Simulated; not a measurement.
# Tm2SO2, r2SCAN: a self-consistent calculation at fixed positions

Program: an electronic-structure code (development build), plane waves with its own PAW datasets. The cell is strained, with displaced atoms. It was generated, and needn't be a real material.

## Input

Lengths are in Å, energies in eV and positions fractional. Keys for the starting density, mixing and convergence are left out.

```yaml
crystal:
  lattice:
    - [3.862319, -0.041427, -0.031988]
    - [-1.967037, 3.264291, 0.002352]
    - [-0.055815, -0.027486, 6.844694]
  atoms:
    - { symbol: Tm, position: [0.20575, 0.632754, 0.24353], spin: 2.0 }
    - { symbol: Tm, position: [0.642818, 0.291886, 0.688412], spin: -2.0 }
    - { symbol: S, position: [0.007318, 0.020252, 0.024735] }
    - { symbol: O, position: [0.350388, 0.625888, 0.650089] }
    - { symbol: O, position: [0.641848, 0.359717, 0.333567] }
kpoints:
  mp_grid: { grid: [6, 6, 3], shift: [0.0, 0.0, 0.0] }
magnetization:
  spin_polarized: true
scf:
  occupations: { method: tetrahedron }
hamiltonian:
  pseudopotentials: { kind: paw }
  xc: r2scan
basis:
  ecutwfc: 500
```

## Result

- Free energy: -27898.3360 eV per cell, -5579.6672 eV per atom (its zero depends on the PAW datasets)
- Valence electrons: 64
- k-points at the start of the run: 56
- Spin: collinear
- Total spin moment of the cell: about 0.0 μB

Electrons near each atom are the smooth valence density's integral over a sphere (radii in Å: Tm 1.40, S 1.32, O 0.95). The spheres may overlap, only waves up to 11 Å⁻¹ are summed, and the values aren't ionic charges. The spin moments are the program's own, from other spheres that don't overlap.

| Atom | Electrons | Spin moment, μB |
|---|---|---|
| Tm 1 | 21.06 | 1.89 |
| Tm 2 | 20.78 | -1.91 |
| S 3 | 5.54 | 0.00 |
| O 4 | 5.74 | -0.01 |
| O 5 | 5.75 | 0.01 |

Long-wave Fourier components of the smooth valence density, as its integral over the cell times exp(-iG·r), in electrons:

| h k l | d, Å | Re | Im |
|---|---|---|---|
| 0 0 1 | 6.844 | -8.05 | -2.73 |
| 0 0 2 | 3.422 | -29.5 | -14.5 |
| 1 -1 0 | 3.350 | -23.3 | -5.64 |
| 1 0 0 | 3.286 | -8.56 | -3.27 |
| 0 1 0 | 3.243 | -18.7 | -4.30 |
| 1 -1 -1 | 3.021 | -4.44 | -0.37 |
| 1 -1 1 | 2.997 | 17.5 | 10.0 |
| 1 0 -1 | 2.984 | 29.7 | 8.41 |
| 1 0 1 | 2.941 | -10.6 | -18.2 |
| 0 1 -1 | 2.940 | -12.5 | -0.51 |
| 0 1 1 | 2.921 | 26.5 | 11.7 |
| 1 -1 -2 | 2.406 | 20.2 | -3.37 |
| 1 0 -2 | 2.392 | 4.90 | -0.36 |
| 1 -1 2 | 2.382 | 19.5 | 8.50 |

This state isn't known to be the ground state. An open f shell has many self-consistent states, and a run often ends in a higher one.
